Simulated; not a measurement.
# Ba2Mn2As2F2, r2SCAN: a self-consistent calculation at fixed positions

Program: an electronic-structure code (development build), plane waves with its own PAW datasets. The cell is a known structure type with other elements put in, then strained and with its atoms displaced. It was generated, and needn't be a real material.

## Input

Lengths are in Å, energies in eV and positions fractional. Keys for the starting density, mixing and convergence are left out.

```yaml
crystal:
  lattice:
    - [4.380039, 0.101577, -0.060733]
    - [0.101577, 4.303194, -0.037657]
    - [-0.138112, -0.085636, 9.937935]
  atoms:
    - { symbol: Ba, position: [0.264796, 0.240029, 0.335226] }
    - { symbol: Ba, position: [0.740877, 0.729545, 0.665781] }
    - { symbol: Mn, position: [0.270469, 0.727484, 0.007423] }
    - { symbol: Mn, position: [0.744852, 0.274274, 0.000195] }
    - { symbol: As, position: [0.758478, 0.756975, 0.145332] }
    - { symbol: As, position: [0.232796, 0.271069, 0.851135] }
    - { symbol: F, position: [0.25329, 0.747042, 0.509451] }
    - { symbol: F, position: [0.747131, 0.263817, 0.497735] }
kpoints:
  mp_grid: { grid: [4, 4, 2], shift: [0.5, 0.5, 0.5] }
magnetization:
  spin_polarized: false
scf:
  occupations: { method: fermi_dirac, width: 0.0954 }
  lower_state_search: "off"
hamiltonian:
  pseudopotentials: { kind: paw }
  xc: r2scan
basis:
  ecutwfc: 500
```

## Result

- Free energy: -31092.0155 eV per cell, -3886.5019 eV per atom (its zero depends on the PAW datasets)
- Energy extrapolated to zero smearing: -31091.8844 eV per cell
- Valence electrons: 94
- k-points at the start of the run: 16
- Spin: not polarised

Electrons near each atom are the smooth valence density's integral over a sphere (radii in Å: Ba 1.40, Mn 1.40, As 1.40, F 0.96). The spheres may overlap, only waves up to 11 Å⁻¹ are summed, and the values aren't ionic charges.

| Atom | Electrons |
|---|---|
| Ba 1 | 7.31 |
| Ba 2 | 7.33 |
| Mn 3 | 14.23 |
| Mn 4 | 14.21 |
| As 5 | 14.13 |
| As 6 | 14.08 |
| F 7 | 6.72 |
| F 8 | 6.72 |

Long-wave Fourier components of the smooth valence density, as its integral over the cell times exp(-iG·r), in electrons:

| h k l | d, Å | Re | Im |
|---|---|---|---|
| 0 0 1 | 9.934 | 23.5 | -0.15 |
| 0 0 2 | 4.967 | 25.6 | -1.96 |
| 1 0 0 | 4.375 | -1.12 | 0.17 |
| 0 1 0 | 4.299 | -5.77 | 0.11 |
| 1 0 -1 | 4.045 | -10.0 | -0.40 |
| 0 1 -1 | 3.969 | -13.3 | 2.73 |
| 1 0 1 | 3.965 | 9.69 | 1.10 |
| 0 1 1 | 3.922 | 6.72 | -2.12 |
| 1 0 -2 | 3.328 | -28.0 | -0.02 |
| 0 0 3 | 3.311 | -1.81 | -1.52 |
| 0 1 -2 | 3.277 | -32.5 | 1.33 |
| 1 0 2 | 3.240 | 23.0 | 1.12 |
| 0 1 2 | 3.225 | 25.3 | -0.65 |
| 1 1 0 | 3.140 | 4.53 | -0.86 |

This state isn't known to be the ground state.
